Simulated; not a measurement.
# Sc2SiBO8, a composed functional: a self-consistent calculation at fixed positions

Program: an electronic-structure code (development build), plane waves with its own PAW datasets. The cell is a crystal's, with a point defect. It was generated, and needn't be a real material.

## Input

Lengths are in Å, energies in eV and positions fractional. Keys for the starting density, mixing and convergence are left out.

```yaml
crystal:
  lattice:
    - [-0.017423, 4.578213, 0.002933]
    - [4.717547, -0.017423, -0.009815]
    - [2.360958, 2.27714, -5.123986]
  atoms:
    - { symbol: Sc, position: [0.545841, 0.52019, 0.995165] }
    - { symbol: Sc, position: [0.256416, 0.76638, 0.478911] }
    - { symbol: Si, position: [0.961042, 0.981498, 0.009101] }
    - { symbol: B, position: [0.754159, 0.270745, 0.501048] }
    - { symbol: O, position: [0.220825, 0.371197, 0.845658] }
    - { symbol: O, position: [0.118243, 0.189235, 0.36565] }
    - { symbol: O, position: [0.937982, 0.785852, 0.867258] }
    - { symbol: O, position: [0.55089, 0.463089, 0.362952] }
    - { symbol: O, position: [0.58594, 0.902999, 0.641145] }
    - { symbol: O, position: [0.61752, 0.109785, 0.116265] }
    - { symbol: O, position: [0.802715, 0.458614, 0.626993] }
    - { symbol: O, position: [0.21904, 0.778991, 0.176133] }
kpoints:
  mp_grid: { grid: [4, 4, 4], shift: [0.0, 0.0, 0.0] }
magnetization:
  spin_polarized: false
scf:
  occupations: { method: tetrahedron }
  lower_state_search: "off"
hamiltonian:
  pseudopotentials: { kind: paw }
  xc: { exchange: r2scan, correlation: pbe }
basis:
  ecutwfc: 500
```

## Result

- Free energy: -9631.2831 eV per cell, -802.6069 eV per atom (its zero depends on the PAW datasets)
- Valence electrons: 77
- k-points at the start of the run: 36
- Spin: not polarised

Electrons near each atom are the smooth valence density's integral over a sphere (radii in Å: Sc 1.40, Si 1.40, B 1.15, O 0.95). The spheres may overlap, only waves up to 11 Å⁻¹ are summed, and the values aren't ionic charges.

| Atom | Electrons |
|---|---|
| Sc 1 | 10.49 |
| Sc 2 | 10.22 |
| Si 3 | 6.08 |
| B 4 | 3.99 |
| O 5 | 5.66 |
| O 6 | 5.64 |
| O 7 | 6.04 |
| O 8 | 5.76 |
| O 9 | 5.66 |
| O 10 | 5.91 |
| O 11 | 5.78 |
| O 12 | 5.77 |

Long-wave Fourier components of the smooth valence density, as its integral over the cell times exp(-iG·r), in electrons:

| h k l | d, Å | Re | Im |
|---|---|---|---|
| 0 0 1 | 5.120 | -0.75 | -1.00 |
| 0 1 1 | 4.292 | -4.77 | -4.66 |
| 0 1 0 | 4.278 | -6.82 | 6.11 |
| 1 0 0 | 4.181 | -7.04 | -2.49 |
| 1 0 1 | 4.178 | -9.39 | 8.08 |
| 1 -1 0 | 3.298 | -0.18 | -3.15 |
| 1 1 1 | 3.273 | -3.05 | -0.88 |
| 1 -1 -1 | 2.777 | 11.6 | -3.75 |
| 0 1 2 | 2.771 | -0.20 | -4.14 |
| 1 -1 1 | 2.768 | 6.85 | 1.55 |
| 1 1 2 | 2.760 | 9.56 | -1.09 |
| 0 1 -1 | 2.760 | 1.18 | 2.50 |
| 1 1 0 | 2.755 | 10.3 | -1.04 |
| 1 0 -1 | 2.738 | 4.35 | -1.09 |

This state isn't known to be the ground state.
